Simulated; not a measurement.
# Gd2Cs2Cd2Se6, PBE: a self-consistent calculation at fixed positions

Program: an electronic-structure code (development build), plane waves with its own PAW datasets. The cell is a slab in vacuum. It was generated, and needn't be a real material.

## Input

Lengths are in Å, energies in eV and positions fractional. Keys for the starting density, mixing and convergence are left out.

```yaml
crystal:
  lattice:
    - [4.380436, 0.0, 0.0]
    - [2.359491, 8.140923, 0.0]
    - [0.0, 0.0, 18.570887]
  atoms:
    - { symbol: Gd, position: [0.876212, 0.011221, 0.518957] }
    - { symbol: Gd, position: [0.918494, 0.025749, 0.223206] }
    - { symbol: Cs, position: [0.663158, 0.552537, 0.382205] }
    - { symbol: Cs, position: [0.279092, 0.482961, 0.064057] }
    - { symbol: Cd, position: [0.315669, 0.096103, 0.372631] }
    - { symbol: Cd, position: [0.541845, 0.906845, 0.066519] }
    - { symbol: Se, position: [0.281814, 0.244933, 0.500462] }
    - { symbol: Se, position: [0.599288, 0.750551, 0.186203] }
    - { symbol: Se, position: [0.582594, 0.760326, 0.560455] }
    - { symbol: Se, position: [0.362157, 0.263095, 0.242891] }
    - { symbol: Se, position: [0.95626, 0.897319, 0.377432] }
    - { symbol: Se, position: [0.869455, 0.123156, 0.066091] }
kpoints:
  mp_grid: { grid: [4, 3, 1], shift: [0.0, 0.0, 0.0] }
magnetization:
  spin_polarized: false
scf:
  occupations: { method: fermi_dirac }
  lower_state_search: "off"
hamiltonian:
  pseudopotentials: { kind: paw }
  xc: pbe
basis:
  ecutwfc: 420
```

## Result

- Free energy: -79327.9657 eV per cell, -6610.6638 eV per atom (its zero depends on the PAW datasets)
- Energy extrapolated to zero smearing: -79327.0692 eV per cell
- Valence electrons: 190
- k-points at the start of the run: 7
- Spin: not polarised

Electrons near each atom are the smooth valence density's integral over a sphere (radii in Å: Gd 1.40, Cs 1.40, Cd 1.40, Se 1.40). The spheres may overlap, only waves up to 11 Å⁻¹ are summed, and the values aren't ionic charges.

| Atom | Electrons |
|---|---|
| Gd 1 | 15.76 |
| Gd 2 | 15.76 |
| Cs 3 | 6.68 |
| Cs 4 | 6.67 |
| Cd 5 | 18.72 |
| Cd 6 | 18.68 |
| Se 7 | 15.00 |
| Se 8 | 14.96 |
| Se 9 | 14.82 |
| Se 10 | 14.99 |
| Se 11 | 15.09 |
| Se 12 | 14.97 |

Long-wave Fourier components of the smooth valence density, as its integral over the cell times exp(-iG·r), in electrons:

| h k l | d, Å | Re | Im |
|---|---|---|---|
| 0 0 1 | 18.571 | -29.3 | -88.6 |
| 0 0 2 | 9.285 | 30.0 | -21.7 |
| 0 1 0 | 8.141 | 72.1 | -3.87 |
| 0 1 1 | 7.456 | -20.5 | -29.6 |
| 0 1 -1 | 7.456 | -2.11 | 39.5 |
| 0 0 3 | 6.190 | -18.5 | -13.4 |
| 0 1 2 | 6.121 | 31.6 | -1.36 |
| 0 1 -2 | 6.121 | -1.96 | 4.50 |
| 0 1 3 | 4.928 | -1.82 | -15.7 |
| 0 1 -3 | 4.928 | 0.24 | 12.0 |
| 0 0 4 | 4.643 | 11.8 | -29.9 |
| 1 1 0 | 4.251 | -21.1 | 0.68 |
| 1 0 0 | 4.207 | -16.1 | 8.95 |
| 1 1 1 | 4.144 | 14.9 | 5.70 |

This state isn't known to be the ground state.
